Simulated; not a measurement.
# Te6Ga6S, a composed functional: a self-consistent calculation at fixed positions

Program: an electronic-structure code (development build), plane waves with its own PAW datasets. The cell is a crystal's, with a point defect. It was generated, and needn't be a real material.

## Input

Lengths are in Å, energies in eV and positions fractional. Keys for the starting density, mixing and convergence are left out.

```yaml
crystal:
  lattice:
    - [0.024184, 4.05926, -0.023792]
    - [8.613207, -1.978012, 0.026202]
    - [-2.601612, 0.043631, -10.048705]
  atoms:
    - { symbol: Te, position: [0.454035, 0.948463, 0.192944] }
    - { symbol: Te, position: [0.5739, 0.107987, 0.82749] }
    - { symbol: Te, position: [0.09704, 0.327203, 0.533504] }
    - { symbol: Te, position: [0.817424, 0.713968, 0.482416] }
    - { symbol: Ga, position: [0.788009, 0.540544, 0.198459] }
    - { symbol: Ga, position: [0.274359, 0.540681, 0.809396] }
    - { symbol: Ga, position: [0.406269, 0.835244, 0.401361] }
    - { symbol: Ga, position: [0.579724, 0.114285, 0.567556] }
    - { symbol: Te, position: [0.121116, 0.300576, 0.157161] }
    - { symbol: Te, position: [0.924495, 0.672381, 0.825526] }
    - { symbol: Ga, position: [0.861641, 0.723382, 0.078551] }
    - { symbol: Ga, position: [0.105195, 0.27307, 0.926136] }
    - { symbol: S, position: [0.272553, 0.697367, 0.601334] }
kpoints:
  mp_grid: { grid: [5, 2, 2], shift: [0.0, 0.0, 0.0] }
magnetization:
  spin_polarized: false
scf:
  occupations: { method: fermi_dirac, width: 0.0327 }
  lower_state_search: "off"
hamiltonian:
  pseudopotentials: { kind: paw }
  xc:
    exchange: { pbe: { weight: 1.0, kappa: 0.497, mu: 0.1679 } }
    correlation: lda
basis:
  ecutwfc: 420
```

## Result

- Free energy: -65556.7389 eV per cell, -5042.8261 eV per atom (its zero depends on the PAW datasets)
- Energy extrapolated to zero smearing: -65556.7306 eV per cell
- Valence electrons: 180
- k-points at the start of the run: 12
- Spin: not polarised

Electrons near each atom are the smooth valence density's integral over a sphere (radii in Å: Te 1.40, Ga 1.40, S 1.32). The spheres may overlap, only waves up to 11 Å⁻¹ are summed, and the values aren't ionic charges.

| Atom | Electrons |
|---|---|
| Te 1 | 14.13 |
| Te 2 | 14.27 |
| Te 3 | 14.13 |
| Te 4 | 14.42 |
| Ga 5 | 11.98 |
| Ga 6 | 12.66 |
| Ga 7 | 12.31 |
| Ga 8 | 11.95 |
| Te 9 | 14.24 |
| Te 10 | 14.68 |
| Ga 11 | 12.12 |
| Ga 12 | 12.34 |
| S 13 | 5.57 |

Long-wave Fourier components of the smooth valence density, as its integral over the cell times exp(-iG·r), in electrons:

| h k l | d, Å | Re | Im |
|---|---|---|---|
| 0 0 1 | 10.044 | 2.42 | 2.20 |
| 0 1 0 | 8.346 | -9.95 | 9.34 |
| 0 1 -1 | 7.402 | -20.0 | -2.42 |
| 0 1 1 | 5.746 | 2.06 | -14.6 |
| 0 0 2 | 5.022 | 2.84 | -3.22 |
| 0 1 -2 | 4.881 | 14.6 | -4.66 |
| 0 2 -1 | 4.252 | -29.9 | -4.81 |
| 0 2 0 | 4.173 | -29.9 | -16.6 |
| 1 0 0 | 3.957 | 8.81 | -0.21 |
| 1 -1 0 | 3.931 | -19.3 | 6.38 |
| 0 1 2 | 3.891 | -6.15 | -3.21 |
| 1 -1 1 | 3.752 | 5.96 | -12.7 |
| 1 0 -1 | 3.744 | 9.47 | -3.11 |
| 0 2 -2 | 3.701 | -50.9 | 12.7 |

This state isn't known to be the ground state.
